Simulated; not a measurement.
# Br6Tl2, LDA with spin-orbit coupling: a self-consistent calculation at fixed positions

Program: an electronic-structure code (development build), plane waves with its own PAW datasets. The cell is a known structure type with other elements put in, at an estimated volume. It was generated, and needn't be a real material.

## Input

Lengths are in Å, energies in eV and positions fractional. Keys for the starting density, mixing and convergence are left out.

```yaml
crystal:
  lattice:
    - [3.605406, 6.231001, 0.0]
    - [3.605406, -6.231001, 0.0]
    - [2.405968, 0.0, -6.373944]
  atoms:
    - { symbol: Br, position: [0.224, 0.224, 0.798] }
    - { symbol: Br, position: [0.776, 0.776, 0.202] }
    - { symbol: Br, position: [0.962, 0.6, 0.736] }
    - { symbol: Br, position: [0.4, 0.038, 0.264] }
    - { symbol: Br, position: [0.038, 0.4, 0.264] }
    - { symbol: Br, position: [0.6, 0.962, 0.736] }
    - { symbol: Tl, position: [0.175, 0.825, 0.0] }
    - { symbol: Tl, position: [0.825, 0.175, 0.0] }
kpoints:
  mp_grid: { grid: [3, 3, 3], shift: [0.5, 0.5, 0.0] }
magnetization:
  noncollinear: true
  spin_orbit: true
scf:
  occupations: { method: gaussian, width: 0.0126 }
hamiltonian:
  pseudopotentials: { kind: paw_fr }
  xc: lda
basis:
  ecutwfc: 420
```

## Result

- Free energy: -38529.5707 eV per cell, -4816.1963 eV per atom (its zero depends on the PAW datasets)
- Energy extrapolated to zero smearing: -38529.5707 eV per cell
- Valence electrons: 68
- k-points at the start of the run: 10
- Spin: spinor wavefunctions, with every site's spin moment under 0.01 μB

Electrons near each atom are the smooth valence density's integral over a sphere (radii in Å: Br 1.40, Tl 1.40). The spheres may overlap, only waves up to 11 Å⁻¹ are summed, and the values aren't ionic charges.

| Atom | Electrons |
|---|---|
| Br 1 | 5.99 |
| Br 2 | 5.99 |
| Br 3 | 5.95 |
| Br 4 | 5.95 |
| Br 5 | 5.95 |
| Br 6 | 5.95 |
| Tl 7 | 11.17 |
| Tl 8 | 11.17 |

Long-wave Fourier components of the smooth valence density, as the integral over the cell of the density times exp(-iG·r), in electrons:

| h k l | d, Å | Re | Im |
|---|---|---|---|
| 0 0 1 | 6.374 | 23.2 | 0.00 |
| 1 -1 0 | 6.231 | -15.9 | 0.00 |
| 0 1 0 | 5.933 | 13.2 | 0.00 |
| 1 0 0 | 5.933 | 13.2 | 0.00 |
| 0 1 1 | 5.227 | 10.8 | 0.00 |
| 1 0 1 | 5.227 | 10.8 | 0.00 |
| 1 -1 1 | 4.456 | -7.09 | 0.00 |
| 1 -1 -1 | 4.456 | -7.09 | 0.00 |
| 0 1 -1 | 3.795 | 6.96 | 0.00 |
| 1 0 -1 | 3.795 | 6.96 | 0.00 |
| 1 1 1 | 3.543 | 11.7 | 0.00 |
| 1 -2 0 | 3.537 | -17.2 | 0.00 |
| 2 -1 0 | 3.537 | -17.2 | 0.00 |
| 1 1 0 | 3.373 | -3.84 | 0.00 |

This state isn't known to be the ground state.
